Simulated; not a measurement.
# BaGd2NiO5, PBE: a self-consistent calculation at fixed positions

Program: an electronic-structure code (development build), plane waves with its own PAW datasets. The cell is a known structure type with other elements put in, at an estimated volume. It was generated, and needn't be a real material.

## Input

Lengths are in Å, energies in eV and positions fractional. Keys for the starting density, mixing and convergence are left out.

```yaml
crystal:
  lattice:
    - [0.0, 5.924424, 0.0]
    - [3.811447, 0.0, 0.0]
    - [1.905723, 2.962212, -5.873874]
  atoms:
    - { symbol: Ba, position: [0.0, 0.0, 0.0] }
    - { symbol: Gd, position: [0.7033, 0.2033, 0.5934] }
    - { symbol: Gd, position: [0.2967, 0.7967, 0.4066] }
    - { symbol: Ni, position: [0.5, 0.5, 0.0] }
    - { symbol: O, position: [0.5, 0.0, 0.0] }
    - { symbol: O, position: [0.109, 0.351, 0.298] }
    - { symbol: O, position: [0.593, 0.351, 0.298] }
    - { symbol: O, position: [0.891, 0.649, 0.702] }
    - { symbol: O, position: [0.407, 0.649, 0.702] }
kpoints:
  mp_grid: { grid: [4, 5, 3], shift: [0.5, 0.0, 0.5] }
magnetization:
  spin_polarized: false
scf:
  occupations: { method: fermi_dirac, width: 0.0172 }
  lower_state_search: "off"
hamiltonian:
  pseudopotentials: { kind: paw }
  xc: pbe
basis:
  ecutwfc: 420
```

## Result

- Free energy: -33285.9879 eV per cell, -3698.4431 eV per atom (its zero depends on the PAW datasets)
- Energy extrapolated to zero smearing: -33285.9675 eV per cell
- Valence electrons: 94
- k-points at the start of the run: 30
- Spin: not polarised

Electrons near each atom are the smooth valence density's integral over a sphere (radii in Å: Ba 1.40, Gd 1.40, Ni 1.38, O 0.95). The spheres may overlap, only waves up to 11 Å⁻¹ are summed, and the values aren't ionic charges.

| Atom | Electrons |
|---|---|
| Ba 1 | 7.34 |
| Gd 2 | 15.92 |
| Gd 3 | 15.92 |
| Ni 4 | 17.82 |
| O 5 | 5.70 |
| O 6 | 5.60 |
| O 7 | 5.60 |
| O 8 | 5.60 |
| O 9 | 5.60 |

Long-wave Fourier components of the smooth valence density, as its integral over the cell times exp(-iG·r), in electrons:

| h k l | d, Å | Re | Im |
|---|---|---|---|
| 0 0 1 | 5.874 | -2.63 | 0.00 |
| 1 0 0 | 5.290 | -24.2 | 0.00 |
| 1 0 1 | 5.290 | -24.2 | 0.00 |
| 0 1 0 | 3.625 | -9.94 | 0.00 |
| 0 1 1 | 3.625 | -9.94 | 0.00 |
| 1 0 2 | 3.267 | 3.52 | 0.00 |
| 1 0 -1 | 3.267 | 3.52 | 0.00 |
| 1 -1 0 | 3.205 | -8.32 | 0.00 |
| 1 1 1 | 3.205 | -8.32 | 0.00 |
| 2 0 1 | 2.962 | 24.1 | 0.00 |
| 0 0 2 | 2.937 | 14.4 | 0.00 |
| 1 1 0 | 2.814 | 28.2 | 0.00 |
| 1 1 2 | 2.814 | 28.2 | 0.00 |
| 1 -1 1 | 2.814 | 28.2 | 0.00 |

A later search on this cell and these settings reached a state 3.3 meV per atom lower, so the state above isn't the ground state.
